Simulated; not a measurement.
# O4Au2In2Be, r2SCAN: a self-consistent calculation at fixed positions

Program: an electronic-structure code (development build), plane waves with its own PAW datasets. The cell is a crystal's, with a point defect. It was generated, and needn't be a real material.

## Input

Lengths are in Å, energies in eV and positions fractional. Keys for the starting density, mixing and convergence are left out.

```yaml
crystal:
  lattice:
    - [1.771701, 3.06115, -0.03717]
    - [-1.570569, 2.945027, -0.025107]
    - [-0.045308, -0.135038, 12.728388]
  atoms:
    - { symbol: O, position: [0.333971, 0.338448, 0.08428] }
    - { symbol: O, position: [0.670534, 0.651114, 0.584239] }
    - { symbol: O, position: [0.34603, 0.322235, 0.410744] }
    - { symbol: O, position: [0.660616, 0.673671, 0.915939] }
    - { symbol: Au, position: [0.341693, 0.329288, 0.248704] }
    - { symbol: Au, position: [0.656759, 0.661223, 0.75193] }
    - { symbol: In, position: [0.008499, 0.998933, 0.996832] }
    - { symbol: In, position: [0.017146, 0.983995, 0.501862] }
    - { symbol: Be, position: [0.13268, 0.43791, 0.881052] }
kpoints:
  mp_grid: { grid: [6, 6, 2], shift: [0.5, 0.0, 0.5] }
magnetization:
  spin_polarized: false
scf:
  occupations: { method: fermi_dirac, width: 0.0458 }
  lower_state_search: "off"
hamiltonian:
  pseudopotentials: { kind: paw }
  xc: r2scan
basis:
  ecutwfc: 500
```

## Result

- Free energy: -39912.9426 eV per cell, -4434.7714 eV per atom (its zero depends on the PAW datasets)
- Energy extrapolated to zero smearing: -39912.9370 eV per cell
- Valence electrons: 90
- k-points at the start of the run: 36
- Spin: not polarised

Electrons near each atom are the smooth valence density's integral over a sphere (radii in Å: O 0.95, Au 1.40, In 1.40, Be 1.31). The spheres may overlap, only waves up to 11 Å⁻¹ are summed, and the values aren't ionic charges.

| Atom | Electrons |
|---|---|
| O 1 | 5.67 |
| O 2 | 5.67 |
| O 3 | 5.66 |
| O 4 | 5.87 |
| Au 5 | 17.82 |
| Au 6 | 17.92 |
| In 7 | 11.75 |
| In 8 | 11.42 |
| Be 9 | 3.46 |

Long-wave Fourier components of the smooth valence density, as its integral over the cell times exp(-iG·r), in electrons:

| h k l | d, Å | Re | Im |
|---|---|---|---|
| 0 0 1 | 12.726 | 1.79 | 1.43 |
| 0 0 2 | 6.363 | -0.73 | 1.94 |
| 0 0 3 | 4.242 | -1.10 | 1.73 |
| 0 0 4 | 3.182 | 30.0 | -0.22 |
| 1 0 0 | 3.003 | -6.65 | -1.54 |
| 1 1 0 | 2.997 | -4.35 | -0.49 |
| 1 0 -1 | 2.934 | 26.8 | -0.92 |
| 1 1 -1 | 2.931 | -28.8 | -0.67 |
| 1 0 1 | 2.913 | -26.1 | 0.49 |
| 1 1 1 | 2.904 | 27.3 | 0.87 |
| 0 1 0 | 2.834 | -5.99 | 0.12 |
| 0 1 -1 | 2.769 | 25.7 | 0.43 |
| 0 1 1 | 2.764 | -26.3 | -1.01 |
| 1 1 -2 | 2.733 | 19.5 | 0.34 |

This state isn't known to be the ground state.
